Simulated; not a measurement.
# Pd12Cd4, r2SCAN: a self-consistent calculation at fixed positions

Program: an electronic-structure code (development build), plane waves with its own PAW datasets. The cell is a slab in vacuum. It was generated, and needn't be a real material.

## Input

Lengths are in Å, energies in eV and positions fractional. Keys for the starting density, mixing and convergence are left out.

```yaml
crystal:
  lattice:
    - [6.450423, 0.0, 0.0]
    - [3.261541, 6.286515, 0.0]
    - [0.0, 0.0, 26.00254901]
  atoms:
    - { symbol: Pd, position: [0.102854, 0.07718, 0.32721382] }
    - { symbol: Pd, position: [0.441969, 0.38309, 0.569193] }
    - { symbol: Pd, position: [0.567374, 0.083712, 0.33233426] }
    - { symbol: Pd, position: [0.978948, 0.380959, 0.55094827] }
    - { symbol: Pd, position: [0.770231, 0.699893, 0.44784409] }
    - { symbol: Pd, position: [0.06424, 0.058013, 0.67310897] }
    - { symbol: Pd, position: [0.300661, 0.728431, 0.44526018] }
    - { symbol: Pd, position: [0.566658, 0.121027, 0.66262801] }
    - { symbol: Cd, position: [0.781143, 0.268146, 0.44494703] }
    - { symbol: Cd, position: [0.11918, 0.568788, 0.66486102] }
    - { symbol: Pd, position: [0.134081, 0.533399, 0.33817736] }
    - { symbol: Pd, position: [0.420557, 0.951181, 0.55428615] }
    - { symbol: Pd, position: [0.631901, 0.569603, 0.32689103] }
    - { symbol: Pd, position: [0.956265, 0.900021, 0.56273645] }
    - { symbol: Cd, position: [0.262445, 0.287049, 0.43260401] }
    - { symbol: Cd, position: [0.590357, 0.609161, 0.66654161] }
kpoints:
  mp_grid: { grid: [3, 3, 1], shift: [0.5, 0.5, 0.0] }
magnetization:
  spin_polarized: false
scf:
  occupations: { method: gaussian, width: 0.0265 }
  lower_state_search: "off"
hamiltonian:
  pseudopotentials: { kind: paw }
  xc: r2scan
efield:
  axis: 3
  dipole_correction: true
  amplitude: -0.101
basis:
  ecutwfc: 500
```

## Result

- Free energy: -116879.6329 eV per cell, -7304.9771 eV per atom (its zero depends on the PAW datasets)
- Energy extrapolated to zero smearing: -116879.6275 eV per cell
- Valence electrons: 296
- k-points at the start of the run: 5
- Spin: not polarised

Electrons near each atom are the smooth valence density's integral over a sphere (radii in Å: Pd 1.40, Cd 1.40). The spheres may overlap, only waves up to 11 Å⁻¹ are summed, and the values aren't ionic charges.

| Atom | Electrons |
|---|---|
| Pd 1 | 16.87 |
| Pd 2 | 16.90 |
| Pd 3 | 16.88 |
| Pd 4 | 16.88 |
| Pd 5 | 16.89 |
| Pd 6 | 16.90 |
| Pd 7 | 16.87 |
| Pd 8 | 16.92 |
| Cd 9 | 18.45 |
| Cd 10 | 18.49 |
| Pd 11 | 16.90 |
| Pd 12 | 16.85 |
| Pd 13 | 16.85 |
| Pd 14 | 16.83 |
| Cd 15 | 18.47 |
| Cd 16 | 18.47 |

Long-wave Fourier components of the smooth valence density, as its integral over the cell times exp(-iG·r), in electrons:

| h k l | d, Å | Re | Im |
|---|---|---|---|
| 0 0 1 | 26.003 | -210 | 2.33 |
| 0 0 2 | 13.001 | 33.1 | -2.92 |
| 0 0 3 | 8.668 | 76.5 | 0.33 |
| 0 0 4 | 6.501 | -50.0 | 5.04 |
| 0 1 0 | 6.287 | -14.3 | -14.9 |
| 0 1 1 | 6.111 | 5.13 | 16.6 |
| 0 1 -1 | 6.111 | 18.2 | 6.25 |
| 1 1 0 | 5.753 | -5.50 | -2.55 |
| 1 0 0 | 5.726 | -2.48 | -12.0 |
| 0 1 2 | 5.660 | 1.01 | -14.2 |
| 0 1 -2 | 5.660 | -11.0 | 6.57 |
| 1 1 1 | 5.617 | -4.28 | 10.8 |
| 1 1 -1 | 5.617 | 15.8 | -8.00 |
| 1 0 1 | 5.592 | 1.51 | 9.33 |

This state isn't known to be the ground state.
